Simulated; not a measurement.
# Re4Si4, PBE: a self-consistent calculation at fixed positions

Program: an electronic-structure code (development build), plane waves with its own PAW datasets. The cell is disordered. It was generated, and needn't be a real material.

## Input

Lengths are in Å, energies in eV and positions fractional. Keys for the starting density, mixing and convergence are left out.

```yaml
crystal:
  lattice:
    - [5.173075, 0.160338, -0.105279]
    - [-1.04641, 4.120977, -0.00761]
    - [-0.500494, -0.681882, 5.241925]
  atoms:
    - { symbol: Re, position: [0.894457, 0.371393, 0.756402] }
    - { symbol: Re, position: [0.203632, 0.040209, 0.52822] }
    - { symbol: Re, position: [0.01453, 0.459819, 0.261859] }
    - { symbol: Re, position: [0.415676, 0.619246, 0.752412] }
    - { symbol: Si, position: [0.500547, 0.163467, 0.948028] }
    - { symbol: Si, position: [0.758889, 0.798505, 0.51327] }
    - { symbol: Si, position: [0.467296, 0.584697, 0.195945] }
    - { symbol: Si, position: [0.600454, 0.18265, 0.355946] }
kpoints:
  mp_grid: { grid: [4, 5, 4], shift: [0.0, 0.5, 0.5] }
magnetization:
  spin_polarized: false
scf:
  occupations: { method: fermi_dirac }
  lower_state_search: "off"
hamiltonian:
  pseudopotentials: { kind: paw }
  xc: pbe
basis:
  ecutwfc: 420
```

## Result

- Free energy: -46007.8638 eV per cell, -5750.9830 eV per atom (its zero depends on the PAW datasets)
- Energy extrapolated to zero smearing: -46007.7574 eV per cell
- Valence electrons: 76
- k-points at the start of the run: 40
- Spin: not polarised

Electrons near each atom are the smooth valence density's integral over a sphere (radii in Å: Re 1.40, Si 1.40). The spheres may overlap, only waves up to 11 Å⁻¹ are summed, and the values aren't ionic charges.

| Atom | Electrons |
|---|---|
| Re 1 | 14.02 |
| Re 2 | 14.24 |
| Re 3 | 14.01 |
| Re 4 | 14.28 |
| Si 5 | 4.51 |
| Si 6 | 4.79 |
| Si 7 | 4.58 |
| Si 8 | 4.84 |

Long-wave Fourier components of the smooth valence density, as the integral over the cell of the density times exp(-iG·r), in electrons:

| h k l | d, Å | Re | Im |
|---|---|---|---|
| 0 0 1 | 5.226 | -13.0 | 10.8 |
| 1 0 0 | 5.001 | 7.41 | -7.60 |
| 0 1 0 | 4.115 | -14.5 | -6.42 |
| 1 0 -1 | 3.907 | -5.12 | 15.5 |
| 1 -1 0 | 3.613 | -10.4 | 4.98 |
| 0 1 -1 | 3.464 | -7.64 | 2.43 |
| 1 0 1 | 3.377 | -4.41 | -0.79 |
| 0 1 1 | 3.043 | -9.53 | -0.74 |
| 1 -1 1 | 2.989 | -9.10 | 8.90 |
| 1 -1 -1 | 2.956 | -0.02 | 3.65 |
| 1 1 0 | 2.869 | -0.72 | -16.7 |
| 1 1 -1 | 2.725 | -8.27 | -5.85 |
| 0 0 2 | 2.613 | -13.7 | -0.01 |
| 2 0 0 | 2.501 | 6.46 | 7.01 |

This state isn't known to be the ground state.
